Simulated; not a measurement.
# Ge2ThRu2, PBE with spin-orbit coupling: a self-consistent calculation at fixed positions

Program: an electronic-structure code (development build), plane waves with its own PAW datasets. The cell matches entry 1539361 of the Crystallography Open Database, at 1.018 times its volume per atom.

## Input

Lengths are in Å, energies in eV and positions fractional. Keys for the starting density, mixing and convergence are left out.

```yaml
crystal:
  lattice:
    - [0.0, 4.289548, 0.0]
    - [4.289548, 0.0, 0.0]
    - [2.144774, 2.144774, -5.000784]
  atoms:
    - { symbol: Ge, position: [0.375, 0.375, 0.25] }
    - { symbol: Ge, position: [0.625, 0.625, 0.75] }
    - { symbol: Th, position: [0.0, 0.0, 0.0] }
    - { symbol: Ru, position: [0.75, 0.25, 0.5] }
    - { symbol: Ru, position: [0.25, 0.75, 0.5] }
kpoints:
  mp_grid: { grid: [5, 5, 4], shift: [0.0, 0.0, 0.5] }
magnetization:
  noncollinear: true
  spin_orbit: true
scf:
  occupations: { method: fermi_dirac }
hamiltonian:
  pseudopotentials: { kind: paw_fr }
  xc: pbe
basis:
  ecutwfc: 420
```

## Result

- Free energy: -33661.0471 eV per cell, -6732.2094 eV per atom (its zero depends on the PAW datasets)
- Energy extrapolated to zero smearing: -33661.0035 eV per cell
- Valence electrons: 72
- k-points at the start of the run: 30
- Spin: spinor wavefunctions, with every site's spin moment under 0.01 μB

Electrons near each atom are the smooth valence density's integral over a sphere (radii in Å: Ge 1.40, Th 1.40, Ru 1.40). The spheres may overlap, only waves up to 11 Å⁻¹ are summed, and the values aren't ionic charges.

| Atom | Electrons |
|---|---|
| Ge 1 | 13.46 |
| Ge 2 | 13.46 |
| Th 3 | 8.46 |
| Ru 4 | 15.34 |
| Ru 5 | 15.34 |

Long-wave Fourier components of the smooth valence density, as its integral over the cell times exp(-iG·r), in electrons:

| h k l | d, Å | Re | Im |
|---|---|---|---|
| 0 0 1 | 5.001 | -18.8 | 0.00 |
| 0 1 0 | 3.942 | -9.67 | 0.00 |
| 1 0 0 | 3.942 | -9.67 | 0.00 |
| 0 1 1 | 3.942 | -9.68 | 0.00 |
| 1 0 1 | 3.942 | -9.68 | 0.00 |
| 1 1 1 | 3.033 | 3.75 | 0.00 |
| 1 -1 0 | 3.033 | 3.75 | 0.00 |
| 0 1 2 | 2.632 | 15.4 | 0.00 |
| 0 1 -1 | 2.632 | 15.4 | 0.00 |
| 1 0 2 | 2.632 | 15.4 | 0.00 |
| 1 0 -1 | 2.632 | 15.4 | 0.00 |
| 1 1 0 | 2.593 | 19.3 | 0.00 |
| 1 1 2 | 2.593 | 19.3 | 0.00 |
| 1 -1 1 | 2.593 | 19.3 | 0.00 |

This state isn't known to be the ground state.
